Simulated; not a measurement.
# Fe4Sc2, PBE: a self-consistent calculation at fixed positions

Program: an electronic-structure code (development build), plane waves with its own PAW datasets. The cell is a known structure type with other elements put in, then strained and with its atoms displaced. It was generated, and needn't be a real material.

## Input

Lengths are in Å, energies in eV and positions fractional. Keys for the starting density, mixing and convergence are left out.

```yaml
crystal:
  lattice:
    - [0.004645, 3.390218, 3.281532]
    - [3.439772, -0.055635, 3.341812]
    - [3.479803, 3.490529, -0.095666]
  atoms:
    - { symbol: Fe, position: [0.650766, 0.601019, 0.640007] }
    - { symbol: Fe, position: [0.172405, 0.556859, 0.643937] }
    - { symbol: Fe, position: [0.642822, 0.625391, 0.083565] }
    - { symbol: Fe, position: [0.58231, 0.145594, 0.668364] }
    - { symbol: Sc, position: [0.013161, 0.954449, 0.984298] }
    - { symbol: Sc, position: [0.205247, 0.270309, 0.274821] }
kpoints:
  mp_grid: { grid: [5, 5, 5], shift: [0.5, 0.5, 0.0] }
magnetization:
  spin_polarized: false
scf:
  occupations: { method: fermi_dirac }
  lower_state_search: "off"
hamiltonian:
  pseudopotentials: { kind: paw }
  xc: pbe
basis:
  ecutwfc: 420
```

## Result

- Free energy: -22193.6594 eV per cell, -3698.9432 eV per atom (its zero depends on the PAW datasets)
- Energy extrapolated to zero smearing: -22193.5169 eV per cell
- Valence electrons: 86
- k-points at the start of the run: 63
- Spin: not polarised

Electrons near each atom are the smooth valence density's integral over a sphere (radii in Å: Fe 1.40, Sc 1.40). The spheres may overlap, only waves up to 11 Å⁻¹ are summed, and the values aren't ionic charges.

| Atom | Electrons |
|---|---|
| Fe 1 | 16.25 |
| Fe 2 | 16.48 |
| Fe 3 | 16.15 |
| Fe 4 | 16.45 |
| Sc 5 | 9.86 |
| Sc 6 | 9.85 |

Long-wave Fourier components of the smooth valence density, as the integral over the cell of the density times exp(-iG·r), in electrons:

| h k l | d, Å | Re | Im |
|---|---|---|---|
| 0 0 1 | 4.048 | -4.97 | 18.4 |
| 0 1 0 | 3.987 | -17.6 | 5.72 |
| 1 1 1 | 3.899 | -9.69 | -9.40 |
| 1 0 0 | 3.893 | -11.1 | 7.63 |
| 1 0 1 | 3.465 | 0.05 | -1.57 |
| 0 1 1 | 3.457 | 5.93 | 3.90 |
| 1 1 0 | 3.357 | -4.89 | 0.20 |
| 0 1 -1 | 2.468 | 9.08 | 10.1 |
| 1 1 2 | 2.463 | 10.1 | -5.82 |
| 1 -1 0 | 2.432 | 12.2 | -1.20 |
| 1 0 -1 | 2.420 | 9.09 | 11.1 |
| 1 2 1 | 2.396 | 8.56 | 9.88 |
| 2 1 1 | 2.358 | 10.3 | 9.43 |
| 1 0 2 | 2.119 | 14.9 | 19.0 |

This state isn't known to be the ground state. Spin polarisation was switched off, and a magnetic state may lie much lower.
